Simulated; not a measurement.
# O6Sr2ReDy, PBE: a self-consistent calculation at fixed positions

Program: an electronic-structure code (development build), plane waves with its own PAW datasets. The cell is a slab in vacuum. It was generated, and needn't be a real material.

## Input

Lengths are in Å, energies in eV and positions fractional. Keys for the starting density, mixing and convergence are left out.

```yaml
crystal:
  lattice:
    - [5.929858, 0.0, 0.0]
    - [2.876403, -5.15784, 0.0]
    - [0.0, 0.0, 20.71933795]
  atoms:
    - { symbol: O, position: [0.2993, 0.795173, 0.41042134] }
    - { symbol: O, position: [0.796286, 0.298545, 0.41024477] }
    - { symbol: O, position: [0.982454, 0.479024, 0.53112672] }
    - { symbol: O, position: [0.476998, 0.979336, 0.53155618] }
    - { symbol: O, position: [0.477753, 0.466532, 0.5321038] }
    - { symbol: O, position: [0.792317, 0.797796, 0.41067291] }
    - { symbol: Sr, position: [0.292093, 0.308134, 0.41310235] }
    - { symbol: Sr, position: [0.980746, 0.988577, 0.53157809] }
    - { symbol: Re, position: [0.317571, 0.324902, 0.58975523] }
    - { symbol: Dy, position: [0.642695, 0.639385, 0.469245] }
kpoints:
  mp_grid: { grid: [4, 4, 1], shift: [0.5, 0.0, 0.0] }
magnetization:
  spin_polarized: false
scf:
  occupations: { method: fermi_dirac }
  lower_state_search: "off"
hamiltonian:
  pseudopotentials: { kind: paw }
  xc: pbe
efield:
  axis: 3
  dipole_correction: true
basis:
  ecutwfc: 420
```

## Result

- Free energy: -31960.3357 eV per cell, -3196.0336 eV per atom (its zero depends on the PAW datasets)
- Energy extrapolated to zero smearing: -31959.8882 eV per cell
- Valence electrons: 91
- k-points at the start of the run: 8
- Spin: not polarised

Electrons near each atom are the smooth valence density's integral over a sphere (radii in Å: O 0.95, Sr 1.40, Re 1.40, Dy 1.40). The spheres may overlap, only waves up to 11 Å⁻¹ are summed, and the values aren't ionic charges.

| Atom | Electrons |
|---|---|
| O 1 | 5.44 |
| O 2 | 5.44 |
| O 3 | 5.56 |
| O 4 | 5.54 |
| O 5 | 5.62 |
| O 6 | 5.50 |
| Sr 7 | 7.89 |
| Sr 8 | 7.91 |
| Re 9 | 13.41 |
| Dy 10 | 18.52 |

Long-wave Fourier components of the smooth valence density, as the integral over the cell of the density times exp(-iG·r), in electrons:

| h k l | d, Å | Re | Im |
|---|---|---|---|
| 0 0 1 | 20.719 | -82.5 | -5.16 |
| 0 0 2 | 10.360 | 60.2 | 8.35 |
| 0 0 3 | 6.906 | -31.9 | -8.19 |
| 0 0 4 | 5.180 | 6.48 | 4.42 |
| 1 0 0 | 5.179 | -14.1 | 0.72 |
| 0 1 0 | 5.158 | -15.3 | 0.40 |
| 1 1 0 | 5.103 | -10.4 | -5.70 |
| 1 0 1 | 5.024 | 20.6 | -2.56 |
| 1 0 -1 | 5.024 | 5.37 | -2.04 |
| 0 1 1 | 5.005 | 21.6 | -2.09 |
| 0 1 -1 | 5.005 | 6.38 | -1.76 |
| 1 1 1 | 4.955 | 1.33 | 4.25 |
| 1 1 -1 | 4.955 | 16.7 | 9.57 |
| 1 0 2 | 4.632 | -23.2 | 6.06 |

This state isn't known to be the ground state. Spin polarisation was switched off, and a magnetic state may lie much lower.
